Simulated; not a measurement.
# Li2CaF8Hf, revPBE: a self-consistent calculation at fixed positions

Program: an electronic-structure code (development build), plane waves with its own PAW datasets. The cell is strained, with displaced atoms. It was generated, and needn't be a real material.

## Input

Lengths are in Å, energies in eV and positions fractional. Keys for the starting density, mixing and convergence are left out.

```yaml
crystal:
  lattice:
    - [-0.032182, 5.099346, -0.055384]
    - [5.056087, -0.032182, 0.019551]
    - [2.491804, 2.590659, -5.255254]
  atoms:
    - { symbol: Li, position: [0.508833, 0.497648, 0.009373] }
    - { symbol: Ca, position: [0.981086, 0.004706, 0.009189] }
    - { symbol: F, position: [0.565726, 0.701612, 0.181535] }
    - { symbol: F, position: [0.297518, 0.742461, 0.806066] }
    - { symbol: F, position: [0.256943, 0.112884, 0.181725] }
    - { symbol: F, position: [0.894878, 0.446398, 0.817537] }
    - { symbol: F, position: [0.022457, 0.605284, 0.358068] }
    - { symbol: F, position: [0.393524, 0.356763, 0.642306] }
    - { symbol: F, position: [0.630371, 0.011495, 0.380336] }
    - { symbol: F, position: [0.969134, 0.006603, 0.637208] }
    - { symbol: Hf, position: [0.258212, 0.764547, 0.487668] }
    - { symbol: Li, position: [0.741081, 0.258093, 0.50098] }
kpoints:
  mp_grid: { grid: [4, 4, 4], shift: [0.5, 0.0, 0.0] }
magnetization:
  spin_polarized: false
scf:
  occupations: { method: fermi_dirac }
  lower_state_search: "off"
hamiltonian:
  pseudopotentials: { kind: paw }
  xc: revpbe
basis:
  ecutwfc: 420
```

## Result

- Free energy: -24458.9819 eV per cell, -2038.2485 eV per atom (its zero depends on the PAW datasets)
- Energy extrapolated to zero smearing: -24458.9819 eV per cell
- Valence electrons: 98
- k-points at the start of the run: 32
- Spin: not polarised

Electrons near each atom are the smooth valence density's integral over a sphere (radii in Å: Li 1.40, Ca 1.40, F 0.96, Hf 1.40). The spheres may overlap, only waves up to 11 Å⁻¹ are summed, and the values aren't ionic charges.

| Atom | Electrons |
|---|---|
| Li 1 | 3.46 |
| Ca 2 | 8.60 |
| F 3 | 6.81 |
| F 4 | 6.78 |
| F 5 | 6.79 |
| F 6 | 6.78 |
| F 7 | 6.80 |
| F 8 | 6.77 |
| F 9 | 6.82 |
| F 10 | 6.77 |
| Hf 11 | 24.47 |
| Li 12 | 3.93 |

Long-wave Fourier components of the smooth valence density, as its integral over the cell times exp(-iG·r), in electrons:

| h k l | d, Å | Re | Im |
|---|---|---|---|
| 0 0 1 | 5.236 | -21.0 | -1.45 |
| 1 0 1 | 4.623 | 5.20 | 23.7 |
| 0 1 0 | 4.566 | 7.24 | 22.9 |
| 1 0 0 | 4.545 | 4.12 | -22.8 |
| 0 1 1 | 4.540 | 4.95 | -23.1 |
| 1 -1 0 | 3.613 | -14.3 | 0.87 |
| 1 1 1 | 3.567 | -14.6 | 1.04 |
| 1 -1 1 | 3.003 | 24.7 | 0.00 |
| 1 1 2 | 2.962 | 22.2 | 0.12 |
| 1 -1 -1 | 2.945 | 24.2 | 0.77 |
| 1 1 0 | 2.935 | 22.3 | -2.91 |
| 1 0 2 | 2.910 | -1.15 | -3.15 |
| 0 1 -1 | 2.883 | -6.80 | -5.85 |
| 0 1 2 | 2.863 | -2.65 | 3.79 |

This state isn't known to be the ground state.
